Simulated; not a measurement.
# ThCl6Cs2, BLYP: a self-consistent calculation at fixed positions

Program: an electronic-structure code (development build), plane waves with its own PAW datasets. The cell matches entry 2310668 of the Crystallography Open Database, at 1.024 times its volume per atom.

## Input

Lengths are in Å, energies in eV and positions fractional. Keys for the starting density, mixing and convergence are left out.

```yaml
crystal:
  lattice:
    - [7.675269, 0.0, 0.0]
    - [-3.837634, 6.64698, 0.0]
    - [0.0, 0.0, 6.086587]
  atoms:
    - { symbol: Th, position: [0.0, 0.0, 0.0] }
    - { symbol: Cl, position: [0.178, 0.822, 0.256] }
    - { symbol: Cl, position: [0.178, 0.356, 0.256] }
    - { symbol: Cl, position: [0.644, 0.822, 0.256] }
    - { symbol: Cl, position: [0.822, 0.178, 0.744] }
    - { symbol: Cl, position: [0.356, 0.178, 0.744] }
    - { symbol: Cl, position: [0.822, 0.644, 0.744] }
    - { symbol: Cs, position: [0.3333, 0.6667, 0.75] }
    - { symbol: Cs, position: [0.6667, 0.3333, 0.25] }
kpoints:
  mp_grid: { grid: [3, 3, 3], shift: [0.0, 0.0, 0.5] }
magnetization:
  spin_polarized: false
scf:
  occupations: { method: fermi_dirac, width: 0.0127 }
  lower_state_search: "off"
hamiltonian:
  pseudopotentials: { kind: paw }
  xc: blyp
basis:
  ecutwfc: 420
```

## Result

- Free energy: -31171.5849 eV per cell, -3463.5094 eV per atom (its zero depends on the PAW datasets)
- Energy extrapolated to zero smearing: -31171.5849 eV per cell
- Valence electrons: 72
- k-points at the start of the run: 10
- Spin: not polarised

Electrons near each atom are the smooth valence density's integral over a sphere (radii in Å: Th 1.40, Cl 1.28, Cs 1.40). The spheres may overlap, only waves up to 11 Å⁻¹ are summed, and the values aren't ionic charges.

| Atom | Electrons |
|---|---|
| Th 1 | 8.35 |
| Cl 2 | 6.20 |
| Cl 3 | 6.20 |
| Cl 4 | 6.20 |
| Cl 5 | 6.20 |
| Cl 6 | 6.20 |
| Cl 7 | 6.20 |
| Cs 8 | 6.67 |
| Cs 9 | 6.67 |

Long-wave Fourier components of the smooth valence density, as its integral over the cell times exp(-iG·r), in electrons:

| h k l | d, Å | Re | Im |
|---|---|---|---|
| 0 1 0 | 6.647 | 5.24 | 0.00 |
| 1 0 0 | 6.647 | 5.24 | 0.00 |
| 1 -1 0 | 6.647 | 5.23 | 0.00 |
| 0 0 1 | 6.087 | 7.16 | 0.00 |
| 0 1 1 | 4.489 | 8.01 | 0.00 |
| 0 1 -1 | 4.489 | 5.04 | 0.00 |
| 1 0 1 | 4.489 | 5.04 | 0.00 |
| 1 0 -1 | 4.489 | 8.01 | 0.00 |
| 1 -1 1 | 4.489 | 8.01 | 0.00 |
| 1 -1 -1 | 4.489 | 5.03 | 0.00 |
| 1 1 0 | 3.838 | 5.47 | 0.00 |
| 1 -2 0 | 3.838 | 5.47 | 0.00 |
| 2 -1 0 | 3.838 | 5.47 | 0.00 |
| 0 2 0 | 3.324 | -11.0 | 0.00 |

This state isn't known to be the ground state.
